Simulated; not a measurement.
# O6SbV2, PBE0: a self-consistent calculation at fixed positions

Program: an electronic-structure code (development build), plane waves with its own PAW datasets. The cell is a known structure type with other elements put in, then strained and with its atoms displaced. It was generated, and needn't be a real material.

## Input

Lengths are in Å, energies in eV and positions fractional. Keys for the starting density, mixing and convergence are left out.

```yaml
crystal:
  lattice:
    - [-0.063328, 3.727236, 0.00742]
    - [4.945807, -1.946612, 0.011521]
    - [2.547749, -0.056236, -6.512606]
  atoms:
    - { symbol: O, position: [0.005325, 0.947518, 0.707152] }
    - { symbol: O, position: [0.056833, 0.05656, 0.278639] }
    - { symbol: O, position: [0.716888, 0.397744, 0.422843] }
    - { symbol: O, position: [0.327613, 0.606614, 0.571181] }
    - { symbol: O, position: [0.694577, 0.308171, 0.87881] }
    - { symbol: O, position: [0.407905, 0.696791, 0.100725] }
    - { symbol: Sb, position: [0.989438, 0.994288, 0.003224] }
    - { symbol: V, position: [0.810971, 0.619178, 0.646389] }
    - { symbol: V, position: [0.212799, 0.382067, 0.345921] }
kpoints:
  mp_grid: { grid: [3, 2, 2], shift: [0, 0, 0] }
magnetization:
  spin_polarized: false
scf:
  occupations: { method: gaussian, width: 0.0183 }
hamiltonian:
  pseudopotentials: { kind: paw }
  xc: pbe0
basis:
  ecutwfc: 420
```

## Result

The hybrid ran on the mesh above. Its free energy and density were then corrected to a 5×4×3 mesh, by adding the change that a PBE run showed between the two meshes.

- Free energy: -15714.7289 eV per cell, -1746.0810 eV per atom (its zero depends on the PAW datasets)
- Valence electrons: 77
- k-points at the start of the run: 8
- Spin: not polarised

Electrons near each atom are the smooth valence density's integral over a sphere (radii in Å: O 0.95, Sb 1.40, V 1.40). The spheres may overlap, only waves up to 11 Å⁻¹ are summed, and the values aren't ionic charges.

| Atom | Electrons |
|---|---|
| O 1 | 5.66 |
| O 2 | 5.71 |
| O 3 | 5.69 |
| O 4 | 5.71 |
| O 5 | 5.67 |
| O 6 | 5.70 |
| Sb 7 | 12.98 |
| V 8 | 13.13 |
| V 9 | 12.91 |

Long-wave Fourier components of the smooth valence density, as its integral over the cell times exp(-iG·r), in electrons:

| h k l | d, Å | Re | Im |
|---|---|---|---|
| 0 0 1 | 6.520 | -4.51 | -0.34 |
| 0 1 1 | 4.613 | 11.4 | 0.20 |
| 0 1 0 | 4.580 | -5.66 | 0.50 |
| 1 -1 0 | 3.488 | 18.8 | -0.10 |
| 1 0 0 | 3.415 | 15.1 | 0.67 |
| 1 -1 -1 | 3.274 | -12.8 | 5.16 |
| 0 1 2 | 3.273 | 25.9 | 1.01 |
| 0 0 2 | 3.260 | 2.63 | -0.89 |
| 0 1 -1 | 3.238 | 28.0 | 0.36 |
| 1 0 1 | 3.203 | -12.3 | 3.19 |
| 1 -1 1 | 2.909 | 15.8 | -0.46 |
| 1 0 -1 | 2.875 | 16.5 | -0.10 |
| 1 -1 -2 | 2.570 | -2.43 | 5.34 |
| 1 0 2 | 2.529 | -1.69 | 2.71 |

This state isn't known to be the ground state.
